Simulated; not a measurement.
# MnO2H2, PBE with spin-orbit coupling: a self-consistent calculation at fixed positions

Program: an electronic-structure code (development build), plane waves with its own PAW datasets. The cell is strained, with displaced atoms. It was generated, and needn't be a real material.

## Input

Lengths are in Å, energies in eV and positions fractional. Keys for the starting density, mixing and convergence are left out.

```yaml
crystal:
  lattice:
    - [1.613876, 2.75301, -0.006023]
    - [-1.583025, 2.735198, -0.022567]
    - [0.022806, -0.022754, 4.368407]
  atoms:
    - { symbol: Mn, position: [0.999542, 0.01544, 0.013663], spin: 4.5, spin_axis: [0.50573, 0.86269, -0.00189] }
    - { symbol: O, position: [0.363812, 0.317615, 0.230939] }
    - { symbol: O, position: [0.665989, 0.65365, 0.765105] }
    - { symbol: H, position: [0.297856, 0.337605, 0.434172] }
    - { symbol: H, position: [0.682965, 0.671535, 0.535649] }
kpoints:
  mp_grid: { grid: [6, 7, 4], shift: [0.0, 0.5, 0.0] }
magnetization:
  noncollinear: true
  spin_orbit: true
scf:
  occupations: { method: cold, width: 0.2245 }
hamiltonian:
  pseudopotentials: { kind: paw_fr }
  xc: pbe
basis:
  ecutwfc: 420
```

## Result

- Free energy: -5065.5074 eV per cell, -1013.1015 eV per atom (its zero depends on the PAW datasets)
- Energy extrapolated to zero smearing: -5065.5074 eV per cell
- Valence electrons: 29
- k-points at the start of the run: 168
- Spin: spinor wavefunctions
- Total spin moment of the cell: about (2.6, 1.7, -3.9) μB

Electrons near each atom are the smooth valence density's integral over a sphere (radii in Å: Mn 1.40, O 0.95, H 0.66). The spheres may overlap, only waves up to 11 Å⁻¹ are summed, and the values aren't ionic charges. The spin moments are the program's own, under a smooth weight round each atom that overlaps its neighbours', so an atom can show some of a neighbour's spin and they needn't add up to the total.

| Atom | Electrons | Spin moment (x, y, z), μB |
|---|---|---|
| Mn 1 | 14.57 | 2.17, 1.46, -3.29 |
| O 2 | 5.99 | 0.29, 0.19, -0.44 |
| O 3 | 5.86 | 0.24, 0.16, -0.36 |
| H 4 | 1.24 | 0.09, 0.06, -0.13 |
| H 5 | 0.97 | 0.07, 0.05, -0.11 |

Long-wave Fourier components of the smooth valence density, as its integral over the cell times exp(-iG·r), in electrons:

| h k l | d, Å | Re | Im |
|---|---|---|---|
| 0 0 1 | 4.368 | 12.1 | -1.14 |
| 1 0 0 | 2.776 | 4.59 | 0.45 |
| 0 1 0 | 2.749 | 5.15 | -1.34 |
| 1 1 0 | 2.744 | 5.61 | -0.90 |
| 1 0 1 | 2.347 | 2.38 | -0.20 |
| 0 1 -1 | 2.341 | 15.4 | 0.30 |
| 1 0 -1 | 2.339 | 14.8 | 0.15 |
| 1 1 -1 | 2.335 | 2.03 | 0.00 |
| 1 1 1 | 2.313 | 15.5 | -1.41 |
| 0 1 1 | 2.312 | 2.04 | -2.24 |
| 0 0 2 | 2.184 | 1.93 | -1.48 |
| 0 1 -2 | 1.722 | 9.15 | 0.84 |
| 1 0 2 | 1.720 | 8.47 | -1.17 |
| 1 1 -2 | 1.718 | 7.50 | 0.46 |

This state isn't known to be the ground state.
